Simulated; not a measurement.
# Pb2Ni2O6, r2SCAN +U: a self-consistent calculation at fixed positions

Program: an electronic-structure code (development build), plane waves with its own PAW datasets. The cell is a known structure type with other elements put in, at an estimated volume. It was generated, and needn't be a real material.

## Input

Lengths are in Å, energies in eV and positions fractional. Keys for the starting density, mixing and convergence are left out.

```yaml
crystal:
  lattice:
    - [3.75927425, 0.0, 0.0]
    - [0.0, 7.51854849, 0.0]
    - [0.0, 0.0, 4.59607554]
  atoms:
    - { symbol: Pb, position: [0.0, 0.0, 0.0] }
    - { symbol: Pb, position: [0.0, 0.5, 0.0] }
    - { symbol: Ni, position: [0.5, 0.25, 0.5677] }
    - { symbol: Ni, position: [0.5, 0.75, 0.5677] }
    - { symbol: O, position: [0.5, 0.25, 0.2087] }
    - { symbol: O, position: [0.5, 0.75, 0.2087] }
    - { symbol: O, position: [0.5, 0.0, 0.6919] }
    - { symbol: O, position: [0.5, 0.5, 0.6919] }
    - { symbol: O, position: [0.0, 0.25, 0.6919] }
    - { symbol: O, position: [0.0, 0.75, 0.6919] }
kpoints:
  mp_grid: { grid: [5, 3, 4], shift: [0.0, 0.0, 0.5] }
magnetization:
  spin_polarized: true
scf:
  occupations: { method: fermi_dirac }
hamiltonian:
  pseudopotentials: { kind: paw }
  xc: r2scan
  hubbard:
    projectors: all-electron-ortho-atomic
    sites: [{ species: Ni, l: d, u_eff: 6.28 }]
basis:
  ecutwfc: 500
```

## Result

- Free energy: -38931.2714 eV per cell, -3893.1271 eV per atom (its zero depends on the PAW datasets)
- Energy extrapolated to zero smearing: -38931.1637 eV per cell
- Valence electrons: 100
- k-points at the start of the run: 12
- Spin: collinear
- Total spin moment of the cell: about 0.9 μB

Electrons near each atom are the smooth valence density's integral over a sphere (radii in Å: Pb 1.40, Ni 1.38, O 0.95). The spheres may overlap, only waves up to 11 Å⁻¹ are summed, and the values aren't ionic charges. The spin moments are the program's own, from other spheres that don't overlap.

| Atom | Electrons | Spin moment, μB |
|---|---|---|
| Pb 1 | 11.87 | -0.05 |
| Pb 2 | 11.87 | -0.05 |
| Ni 3 | 18.69 | 1.29 |
| Ni 4 | 18.69 | 1.29 |
| O 5 | 5.64 | -0.36 |
| O 6 | 5.64 | -0.36 |
| O 7 | 5.65 | -0.27 |
| O 8 | 5.65 | -0.27 |
| O 9 | 5.65 | -0.26 |
| O 10 | 5.65 | -0.26 |

Long-wave Fourier components of the smooth valence density, as the integral over the cell of the density times exp(-iG·r), in electrons:

| h k l | d, Å | Re | Im |
|---|---|---|---|
| 0 0 1 | 4.596 | -12.7 | 22.4 |
| 1 0 0 | 3.759 | -21.2 | 0.00 |
| 0 2 0 | 3.759 | -21.2 | 0.00 |
| 1 0 1 | 2.910 | 36.2 | -2.44 |
| 1 0 -1 | 2.910 | 36.2 | 2.44 |
| 0 2 1 | 2.910 | 36.2 | -2.43 |
| 0 2 -1 | 2.910 | 36.2 | 2.43 |
| 1 2 0 | 2.658 | 30.0 | 0.00 |
| 1 -2 0 | 2.658 | 30.0 | 0.00 |
| 1 2 1 | 2.301 | -3.32 | -10.8 |
| 1 2 -1 | 2.301 | -3.32 | 10.8 |
| 1 -2 1 | 2.301 | -3.32 | -10.8 |
| 1 -2 -1 | 2.301 | -3.32 | 10.8 |
| 0 0 2 | 2.298 | 9.29 | -30.5 |

This state isn't known to be the ground state.
